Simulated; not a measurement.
# SrO6GeTe, ωPBEh: a self-consistent calculation at fixed positions

Program: an electronic-structure code (development build), plane waves with its own PAW datasets. The cell is strained, with displaced atoms. It was generated, and needn't be a real material.

## Input

Lengths are in Å, energies in eV and positions fractional. Keys for the starting density, mixing and convergence are left out.

```yaml
crystal:
  lattice:
    - [2.493525, 4.170906, -0.187726]
    - [-2.445198, 4.143004, -0.110362]
    - [-0.082531, -0.183594, 5.310756]
  atoms:
    - { symbol: Sr, position: [0.986402, 0.035702, 0.991909] }
    - { symbol: O, position: [0.393572, 0.630536, 0.306113] }
    - { symbol: O, position: [0.010206, 0.367076, 0.304351] }
    - { symbol: O, position: [0.64078, 0.993585, 0.296403] }
    - { symbol: O, position: [0.994649, 0.619914, 0.679365] }
    - { symbol: O, position: [0.671873, 0.374812, 0.707746] }
    - { symbol: O, position: [0.363103, 0.97857, 0.675562] }
    - { symbol: Ge, position: [0.632308, 0.677915, 0.472218] }
    - { symbol: Te, position: [0.294813, 0.337013, 0.496241] }
kpoints:
  mp_grid: { grid: [3, 3, 2], shift: [0, 0, 0] }
magnetization:
  spin_polarized: false
scf:
  occupations: { method: gaussian, width: 0.2146 }
hamiltonian:
  pseudopotentials: { kind: paw }
  xc: wpbeh
basis:
  ecutwfc: 420
```

## Result

The hybrid ran on the mesh above. Its free energy and density were then corrected to a 4×4×4 mesh, by adding the change that a PBE run showed between the two meshes.

- Free energy: -18223.2748 eV per cell, -2024.8083 eV per atom (its zero depends on the PAW datasets)
- Valence electrons: 76
- k-points at the start of the run: 10
- Spin: not polarised

Electrons near each atom are the smooth valence density's integral over a sphere (radii in Å: Sr 1.40, O 0.95, Ge 1.40, Te 1.40). The spheres may overlap, only waves up to 11 Å⁻¹ are summed, and the values aren't ionic charges.

| Atom | Electrons |
|---|---|
| Sr 1 | 8.20 |
| O 2 | 6.13 |
| O 3 | 6.19 |
| O 4 | 5.80 |
| O 5 | 5.96 |
| O 6 | 5.78 |
| O 7 | 5.91 |
| Ge 8 | 16.21 |
| Te 9 | 16.25 |

Long-wave Fourier components of the smooth valence density, as the integral over the cell of the density times exp(-iG·r), in electrons:

| h k l | d, Å | Re | Im |
|---|---|---|---|
| 0 0 1 | 5.299 | -28.8 | -2.37 |
| 1 0 0 | 4.261 | -7.11 | -0.96 |
| 0 1 0 | 4.224 | -8.65 | -0.55 |
| 1 1 0 | 4.149 | -9.15 | -5.71 |
| 1 0 -1 | 3.427 | 14.9 | 0.45 |
| 1 1 -1 | 3.384 | 17.4 | 0.48 |
| 0 1 -1 | 3.319 | 14.3 | -2.88 |
| 0 1 1 | 3.288 | 16.7 | -2.00 |
| 1 0 1 | 3.224 | 15.2 | 5.79 |
| 1 1 1 | 3.161 | 17.0 | 4.05 |
| 0 0 2 | 2.649 | 1.95 | 2.77 |
| 1 -1 0 | 2.468 | 7.61 | 6.55 |
| 2 1 0 | 2.423 | 6.28 | 7.85 |
| 1 2 0 | 2.403 | 9.30 | 1.60 |

This state isn't known to be the ground state.
